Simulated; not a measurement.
# F12Sb2Ba, a composed functional: a self-consistent calculation at fixed positions

Program: an electronic-structure code (development build), plane waves with its own PAW datasets. The cell is strained, with displaced atoms. It was generated, and needn't be a real material. It carries a charge of +1 e.

## Input

Lengths are in Å, energies in eV and positions fractional. Keys for the starting density, mixing and convergence are left out.

```yaml
crystal:
  lattice:
    - [4.963266, 0.004827, -0.066043]
    - [-2.295796, 4.628205, 0.059734]
    - [-1.669131, -3.226002, 8.093415]
  atoms:
    - { symbol: F, position: [0.266042, 0.817869, 0.515342] }
    - { symbol: Sb, position: [0.901948, 0.604355, 0.400575] }
    - { symbol: Sb, position: [0.580943, 0.256872, 0.894171] }
    - { symbol: F, position: [0.210824, 0.01001, 0.782129] }
    - { symbol: F, position: [0.808257, 0.865742, 0.534136] }
    - { symbol: F, position: [0.441577, 0.452681, 0.006009] }
    - { symbol: F, position: [0.627854, 0.450546, 0.781943] }
    - { symbol: F, position: [0.689302, 0.049533, 0.752729] }
    - { symbol: F, position: [0.958023, 0.320537, 0.260542] }
    - { symbol: F, position: [0.483066, 0.347834, 0.278884] }
    - { symbol: F, position: [0.538079, 0.055159, 0.024852] }
    - { symbol: F, position: [0.993228, 0.857988, 0.257832] }
    - { symbol: F, position: [0.997949, 0.538797, 0.021166] }
    - { symbol: Ba, position: [0.023383, 0.017011, 0.99034] }
    - { symbol: F, position: [0.839845, 0.399729, 0.534272] }
kpoints:
  mp_grid: { grid: [4, 4, 3], shift: [0.5, 0.0, 0.5] }
magnetization:
  spin_polarized: false
scf:
  occupations: { method: cold, width: 0.2014 }
  lower_state_search: "off"
hamiltonian:
  pseudopotentials: { kind: paw }
  xc: { exchange: b88, correlation: pbe }
total_charge: 1
basis:
  ecutwfc: 420
```

## Result

- Free energy: -28693.9141 eV per cell, -1912.9276 eV per atom (its zero depends on the PAW datasets)
- Energy extrapolated to zero smearing: -28693.9494 eV per cell
- Valence electrons: 123
- k-points at the start of the run: 24
- Spin: not polarised

Electrons near each atom are the smooth valence density's integral over a sphere (radii in Å: F 0.96, Sb 1.40, Ba 1.40). The spheres may overlap, only waves up to 11 Å⁻¹ are summed, and the values aren't ionic charges.

| Atom | Electrons |
|---|---|
| F 1 | 7.01 |
| Sb 2 | 16.11 |
| Sb 3 | 18.39 |
| F 4 | 7.09 |
| F 5 | 6.66 |
| F 6 | 6.98 |
| F 7 | 7.13 |
| F 8 | 6.86 |
| F 9 | 6.74 |
| F 10 | 6.79 |
| F 11 | 6.95 |
| F 12 | 6.64 |
| F 13 | 6.84 |
| Ba 14 | 7.67 |
| F 15 | 6.79 |

Long-wave Fourier components of the smooth valence density, as the integral over the cell of the density times exp(-iG·r), in electrons:

| h k l | d, Å | Re | Im |
|---|---|---|---|
| 0 0 1 | 8.091 | 8.95 | 2.17 |
| 0 1 -1 | 4.557 | -2.73 | -37.5 |
| 1 0 -1 | 4.379 | -15.4 | 13.2 |
| 0 1 0 | 4.311 | -4.02 | -10.8 |
| 1 -1 0 | 4.299 | -9.46 | -35.5 |
| 1 0 0 | 4.171 | 4.94 | 20.2 |
| 0 0 2 | 4.045 | 10.9 | 19.2 |
| 1 -1 1 | 3.805 | 5.76 | -3.92 |
| 1 -1 -1 | 3.788 | 2.17 | 2.58 |
| 0 1 -2 | 3.700 | -14.1 | 20.0 |
| 1 0 -2 | 3.596 | 8.70 | 3.50 |
| 0 1 1 | 3.333 | 10.3 | -7.95 |
| 1 0 1 | 3.272 | -22.1 | -24.4 |
| 1 -1 2 | 2.954 | 7.79 | 1.35 |

This state isn't known to be the ground state.
